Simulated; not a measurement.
# Mg2Ru4O8, r2SCAN: a self-consistent calculation at fixed positions

Program: an electronic-structure code (development build), plane waves with its own PAW datasets. The cell is a known structure type with other elements put in, at an estimated volume. It was generated, and needn't be a real material.

## Input

Lengths are in Å, energies in eV and positions fractional. Keys for the starting density, mixing and convergence are left out.

```yaml
crystal:
  lattice:
    - [0.0, 4.27539687, 4.27539687]
    - [4.27539687, 0.0, 4.27539687]
    - [4.27539687, 4.27539687, 0.0]
  atoms:
    - { symbol: Mg, position: [0.0, 0.0, 0.0] }
    - { symbol: Mg, position: [0.25, 0.25, 0.25] }
    - { symbol: Ru, position: [0.625, 0.625, 0.625] }
    - { symbol: Ru, position: [0.125, 0.625, 0.625] }
    - { symbol: Ru, position: [0.625, 0.625, 0.125] }
    - { symbol: Ru, position: [0.625, 0.125, 0.625] }
    - { symbol: O, position: [0.375, 0.375, 0.375] }
    - { symbol: O, position: [0.375, 0.875, 0.875] }
    - { symbol: O, position: [0.375, 0.375, 0.875] }
    - { symbol: O, position: [0.875, 0.375, 0.875] }
    - { symbol: O, position: [0.875, 0.375, 0.375] }
    - { symbol: O, position: [0.875, 0.875, 0.875] }
    - { symbol: O, position: [0.375, 0.875, 0.375] }
    - { symbol: O, position: [0.875, 0.875, 0.375] }
kpoints:
  mp_grid: { grid: [4, 4, 4], shift: [0.0, 0.0, 0.0] }
magnetization:
  spin_polarized: false
scf:
  occupations: { method: fermi_dirac, width: 0.0897 }
  lower_state_search: "off"
hamiltonian:
  pseudopotentials: { kind: paw }
  xc: r2scan
basis:
  ecutwfc: 500
```

## Result

- Free energy: -31962.2484 eV per cell, -2283.0177 eV per atom (its zero depends on the PAW datasets)
- Energy extrapolated to zero smearing: -31962.0318 eV per cell
- Valence electrons: 132
- k-points at the start of the run: 8
- Spin: not polarised

Electrons near each atom are the smooth valence density's integral over a sphere (radii in Å: Mg 1.40, Ru 1.40, O 0.95). The spheres may overlap, only waves up to 11 Å⁻¹ are summed, and the values aren't ionic charges.

| Atom | Electrons |
|---|---|
| Mg 1 | 10.63 |
| Mg 2 | 10.63 |
| Ru 3 | 15.11 |
| Ru 4 | 15.11 |
| Ru 5 | 15.11 |
| Ru 6 | 15.11 |
| O 7 | 5.73 |
| O 8 | 5.73 |
| O 9 | 5.73 |
| O 10 | 5.73 |
| O 11 | 5.73 |
| O 12 | 5.73 |
| O 13 | 5.73 |
| O 14 | 5.73 |

Long-wave Fourier components of the smooth valence density, as its integral over the cell times exp(-iG·r), in electrons:

| h k l | d, Å | Re | Im |
|---|---|---|---|
| 0 0 1 | 4.937 | -9.78 | 9.78 |
| 0 1 0 | 4.937 | -9.78 | 9.78 |
| 1 0 0 | 4.937 | -9.78 | 9.78 |
| 1 1 1 | 4.937 | -9.78 | -9.78 |
| 0 1 -1 | 3.023 | 14.3 | 0.00 |
| 1 0 -1 | 3.023 | 14.3 | 0.00 |
| 1 1 2 | 3.023 | 14.3 | 0.00 |
| 1 -1 0 | 3.023 | 14.3 | 0.00 |
| 1 2 1 | 3.023 | 14.3 | 0.00 |
| 2 1 1 | 3.023 | 14.3 | 0.00 |
| 0 1 2 | 2.578 | 18.3 | 18.3 |
| 0 2 1 | 2.578 | 18.3 | 18.3 |
| 1 0 2 | 2.578 | 18.3 | 18.3 |
| 1 -1 1 | 2.578 | 18.3 | -18.3 |

This state isn't known to be the ground state.
